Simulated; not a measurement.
# V2F2Tm, r2SCAN: a self-consistent calculation at fixed positions

Program: an electronic-structure code (development build), plane waves with its own PAW datasets. The cell is a known structure type with other elements put in, at an estimated volume. It was generated, and needn't be a real material.

## Input

Lengths are in Å, energies in eV and positions fractional. Keys for the starting density, mixing and convergence are left out.

```yaml
crystal:
  lattice:
    - [0.0, 3.713287, 0.0]
    - [3.713287, 0.0, 0.0]
    - [1.856644, 1.856644, -4.945756]
  atoms:
    - { symbol: V, position: [0.75, 0.25, 0.5] }
    - { symbol: V, position: [0.25, 0.75, 0.5] }
    - { symbol: F, position: [0.375, 0.375, 0.25] }
    - { symbol: F, position: [0.625, 0.625, 0.75] }
    - { symbol: Tm, position: [0.0, 0.0, 0.0] }
kpoints:
  mp_grid: { grid: [5, 5, 4], shift: [0.0, 0.0, 0.0] }
magnetization:
  spin_polarized: false
scf:
  occupations: { method: fermi_dirac }
  lower_state_search: standard
hamiltonian:
  pseudopotentials: { kind: paw }
  xc: r2scan
basis:
  ecutwfc: 500
```

## Result

- Free energy: -20373.6512 eV per cell, -4074.7302 eV per atom (its zero depends on the PAW datasets)
- Energy extrapolated to zero smearing: -20373.4768 eV per cell
- Valence electrons: 63
- k-points at the start of the run: 33
- Spin: not polarised

Electrons near each atom are the smooth valence density's integral over a sphere (radii in Å: V 1.40, F 0.96, Tm 1.40). The spheres may overlap, only waves up to 11 Å⁻¹ are summed, and the values aren't ionic charges.

| Atom | Electrons |
|---|---|
| V 1 | 12.36 |
| V 2 | 12.36 |
| F 3 | 6.73 |
| F 4 | 6.73 |
| Tm 5 | 21.02 |

Long-wave Fourier components of the smooth valence density, as its integral over the cell times exp(-iG·r), in electrons:

| h k l | d, Å | Re | Im |
|---|---|---|---|
| 0 0 1 | 4.946 | -2.23 | 0.00 |
| 0 1 1 | 3.476 | 9.04 | 0.00 |
| 1 0 1 | 3.476 | 9.04 | 0.00 |
| 0 1 0 | 3.476 | 9.04 | 0.00 |
| 1 0 0 | 3.476 | 9.04 | 0.00 |
| 1 1 1 | 2.626 | 9.69 | 0.00 |
| 1 -1 0 | 2.626 | 9.69 | 0.00 |
| 0 0 2 | 2.473 | 18.6 | 0.00 |
| 0 1 2 | 2.466 | 20.5 | 0.00 |
| 1 0 2 | 2.466 | 20.5 | 0.00 |
| 0 1 -1 | 2.466 | 20.5 | 0.00 |
| 1 0 -1 | 2.466 | 20.5 | 0.00 |
| 1 1 2 | 2.319 | 26.8 | 0.00 |
| 1 1 0 | 2.319 | 26.8 | 0.00 |

This state isn't known to be the ground state.
